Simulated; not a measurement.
# Lu2Sr2Cu2S6, PBE with spin-orbit coupling: a self-consistent calculation at fixed positions

Program: an electronic-structure code (development build), plane waves with its own PAW datasets. The cell is strained, with displaced atoms. It was generated, and needn't be a real material.

## Input

Lengths are in Å, energies in eV and positions fractional. Keys for the starting density, mixing and convergence are left out.

```yaml
crystal:
  lattice:
    - [3.853513, 0.012588, 0.000194]
    - [1.905915, -6.394502, 0.007477]
    - [-0.000498, 0.01142, -9.922891]
  atoms:
    - { symbol: Lu, position: [0.992735, 0.008956, 0.006341] }
    - { symbol: Lu, position: [0.968424, 0.007422, 0.494074] }
    - { symbol: Sr, position: [0.743095, 0.503266, 0.756372] }
    - { symbol: Sr, position: [0.256659, 0.524669, 0.244853] }
    - { symbol: Cu, position: [0.478445, 0.041041, 0.756824] }
    - { symbol: Cu, position: [0.527255, 0.958714, 0.242278] }
    - { symbol: S, position: [0.350285, 0.286205, 0.933798] }
    - { symbol: S, position: [0.616034, 0.729743, 0.438279] }
    - { symbol: S, position: [0.635734, 0.703838, 0.06768] }
    - { symbol: S, position: [0.357383, 0.262792, 0.545972] }
    - { symbol: S, position: [0.047468, 0.847375, 0.769121] }
    - { symbol: S, position: [0.886748, 0.145174, 0.25581] }
kpoints:
  mp_grid: { grid: [5, 3, 2], shift: [0.5, 0.0, 0.5] }
magnetization:
  noncollinear: true
  spin_orbit: true
scf:
  occupations: { method: fermi_dirac }
hamiltonian:
  pseudopotentials: { kind: paw_fr }
  xc: pbe
basis:
  ecutwfc: 420
```

## Result

- Free energy: -55271.3981 eV per cell, -4605.9498 eV per atom (its zero depends on the PAW datasets)
- Energy extrapolated to zero smearing: -55271.3980 eV per cell
- Valence electrons: 144
- k-points at the start of the run: 15
- Spin: spinor wavefunctions, with every site's spin moment under 0.01 μB

Electrons near each atom are the smooth valence density's integral over a sphere (radii in Å: Lu 1.40, Sr 1.40, Cu 1.40, S 1.32). The spheres may overlap, only waves up to 11 Å⁻¹ are summed, and the values aren't ionic charges.

| Atom | Electrons |
|---|---|
| Lu 1 | 22.94 |
| Lu 2 | 23.02 |
| Sr 3 | 8.02 |
| Sr 4 | 8.07 |
| Cu 5 | 18.77 |
| Cu 6 | 18.92 |
| S 7 | 5.44 |
| S 8 | 5.43 |
| S 9 | 5.43 |
| S 10 | 5.44 |
| S 11 | 5.56 |
| S 12 | 5.67 |

Long-wave Fourier components of the smooth valence density, as its integral over the cell times exp(-iG·r), in electrons:

| h k l | d, Å | Re | Im |
|---|---|---|---|
| 0 0 1 | 9.923 | 2.45 | -2.45 |
| 0 1 0 | 6.401 | 65.7 | -0.81 |
| 0 1 -1 | 5.384 | -9.18 | 2.23 |
| 0 1 1 | 5.373 | 8.95 | -1.09 |
| 0 0 2 | 4.961 | -1.53 | 1.89 |
| 0 1 -2 | 3.926 | 12.6 | -4.04 |
| 0 1 2 | 3.917 | 14.6 | -3.36 |
| 1 0 0 | 3.697 | 2.75 | 5.88 |
| 1 1 0 | 3.683 | 5.17 | 3.81 |
| 1 0 1 | 3.465 | 0.73 | -3.09 |
| 1 0 -1 | 3.463 | -1.25 | -2.28 |
| 1 1 -1 | 3.454 | -1.43 | 0.45 |
| 1 1 1 | 3.452 | 0.45 | -5.75 |
| 0 0 3 | 3.308 | -7.55 | -4.56 |

This state isn't known to be the ground state.
